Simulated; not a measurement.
# Ga2MnCo, PBE: a self-consistent calculation at fixed positions

Program: an electronic-structure code (development build), plane waves with its own PAW datasets. The cell is strained, with displaced atoms. It was generated, and needn't be a real material.

## Input

Lengths are in Å, energies in eV and positions fractional. Keys for the starting density, mixing and convergence are left out.

```yaml
crystal:
  lattice:
    - [-0.085762, 3.106018, 2.93275]
    - [2.98285, -0.044924, 2.891911]
    - [2.870115, 2.952444, 0.067811]
  atoms:
    - { symbol: Ga, position: [0.237387, 0.272313, 0.264327] }
    - { symbol: Ga, position: [0.75894, 0.725257, 0.814086] }
    - { symbol: Mn, position: [0.487657, 0.493214, 0.531009] }
    - { symbol: Co, position: [0.995982, 0.98661, 0.020889] }
kpoints:
  mp_grid: { grid: [5, 5, 6], shift: [0.5, 0.0, 0.0] }
magnetization:
  spin_polarized: false
scf:
  occupations: { method: fermi_dirac }
  lower_state_search: "off"
hamiltonian:
  pseudopotentials: { kind: paw }
  xc: pbe
basis:
  ecutwfc: 420
```

## Result

- Free energy: -16590.8919 eV per cell, -4147.7230 eV per atom (its zero depends on the PAW datasets)
- Energy extrapolated to zero smearing: -16590.7870 eV per cell
- Valence electrons: 58
- k-points at the start of the run: 76
- Spin: not polarised

Electrons near each atom are the smooth valence density's integral over a sphere (radii in Å: Ga 1.40, Mn 1.40, Co 1.39). The spheres may overlap, only waves up to 11 Å⁻¹ are summed, and the values aren't ionic charges.

| Atom | Electrons |
|---|---|
| Ga 1 | 12.39 |
| Ga 2 | 12.40 |
| Mn 3 | 14.74 |
| Co 4 | 16.80 |

Long-wave Fourier components of the smooth valence density, as its integral over the cell times exp(-iG·r), in electrons:

| h k l | d, Å | Re | Im |
|---|---|---|---|
| 1 0 0 | 3.525 | 3.54 | -0.54 |
| 0 1 0 | 3.462 | -0.74 | 0.64 |
| 1 1 1 | 3.400 | 0.77 | 0.88 |
| 0 0 1 | 3.296 | 5.18 | -0.32 |
| 1 0 1 | 3.045 | 5.78 | 1.60 |
| 0 1 1 | 2.964 | 5.26 | 2.14 |
| 1 1 0 | 2.877 | 4.67 | 2.25 |
| 1 -1 0 | 2.198 | 33.1 | -0.27 |
| 2 1 1 | 2.131 | 32.1 | -3.02 |
| 1 2 1 | 2.076 | 31.5 | -2.73 |
| 1 1 2 | 2.057 | 29.3 | -9.79 |
| 0 1 -1 | 2.054 | 30.0 | 7.27 |
| 1 0 -1 | 2.053 | 30.6 | 7.16 |
| 2 0 1 | 1.875 | -1.71 | 0.39 |

This state isn't known to be the ground state.
